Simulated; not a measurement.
# Br8Ba4, PBE: a self-consistent calculation at fixed positions

Program: an electronic-structure code (development build), plane waves with its own PAW datasets. The cell matches entry 1527183 of the Crystallography Open Database, at 0.970 times its volume per atom.

## Input

Lengths are in Å, energies in eV and positions fractional. Keys for the starting density, mixing and convergence are left out.

```yaml
crystal:
  lattice:
    - [8.192812, 0.0, 0.0]
    - [0.0, 4.906184, 0.0]
    - [0.0, 0.0, 9.819297]
  atoms:
    - { symbol: Br, position: [0.0284, 0.25, 0.8401] }
    - { symbol: Br, position: [0.4716, 0.75, 0.3401] }
    - { symbol: Br, position: [0.5284, 0.25, 0.6599] }
    - { symbol: Br, position: [0.9716, 0.75, 0.1599] }
    - { symbol: Ba, position: [0.2447, 0.25, 0.1149] }
    - { symbol: Ba, position: [0.2553, 0.75, 0.6149] }
    - { symbol: Ba, position: [0.7447, 0.25, 0.3851] }
    - { symbol: Ba, position: [0.7553, 0.75, 0.8851] }
    - { symbol: Br, position: [0.1422, 0.25, 0.4272] }
    - { symbol: Br, position: [0.3578, 0.75, 0.9272] }
    - { symbol: Br, position: [0.6422, 0.25, 0.0728] }
    - { symbol: Br, position: [0.8578, 0.75, 0.5728] }
kpoints:
  mp_grid: { grid: [3, 4, 2], shift: [0.5, 0.0, 0.5] }
magnetization:
  spin_polarized: false
scf:
  occupations: { method: fermi_dirac }
  lower_state_search: "off"
hamiltonian:
  pseudopotentials: { kind: paw }
  xc: pbe
basis:
  ecutwfc: 420
```

## Result

- Free energy: -46090.3205 eV per cell, -3840.8600 eV per atom (its zero depends on the PAW datasets)
- Energy extrapolated to zero smearing: -46090.3205 eV per cell
- Valence electrons: 96
- k-points at the start of the run: 6
- Spin: not polarised

Electrons near each atom are the smooth valence density's integral over a sphere (radii in Å: Br 1.40, Ba 1.40). The spheres may overlap, only waves up to 11 Å⁻¹ are summed, and the values aren't ionic charges.

| Atom | Electrons |
|---|---|
| Br 1 | 6.11 |
| Br 2 | 6.11 |
| Br 3 | 6.11 |
| Br 4 | 6.11 |
| Ba 5 | 7.34 |
| Ba 6 | 7.34 |
| Ba 7 | 7.34 |
| Ba 8 | 7.34 |
| Br 9 | 6.16 |
| Br 10 | 6.16 |
| Br 11 | 6.16 |
| Br 12 | 6.16 |

Long-wave Fourier components of the smooth valence density, as its integral over the cell times exp(-iG·r), in electrons:

| h k l | d, Å | Re | Im |
|---|---|---|---|
| 1 0 1 | 6.291 | -0.06 | 0.00 |
| 1 0 -1 | 6.291 | -0.06 | 0.00 |
| 0 0 2 | 4.910 | 7.12 | 0.00 |
| 0 1 1 | 4.389 | -7.34 | 0.00 |
| 0 1 -1 | 4.389 | 7.34 | 0.00 |
| 1 0 2 | 4.211 | -7.33 | 0.00 |
| 1 0 -2 | 4.211 | 7.33 | 0.00 |
| 2 0 0 | 4.096 | -8.26 | 0.00 |
| 1 1 1 | 3.869 | -4.78 | 0.00 |
| 1 1 -1 | 3.869 | -4.78 | 0.00 |
| 1 -1 1 | 3.869 | 4.78 | 0.00 |
| 1 -1 -1 | 3.869 | 4.78 | 0.00 |
| 2 0 1 | 3.781 | -3.21 | 0.00 |
| 2 0 -1 | 3.781 | 3.21 | 0.00 |

This state isn't known to be the ground state.
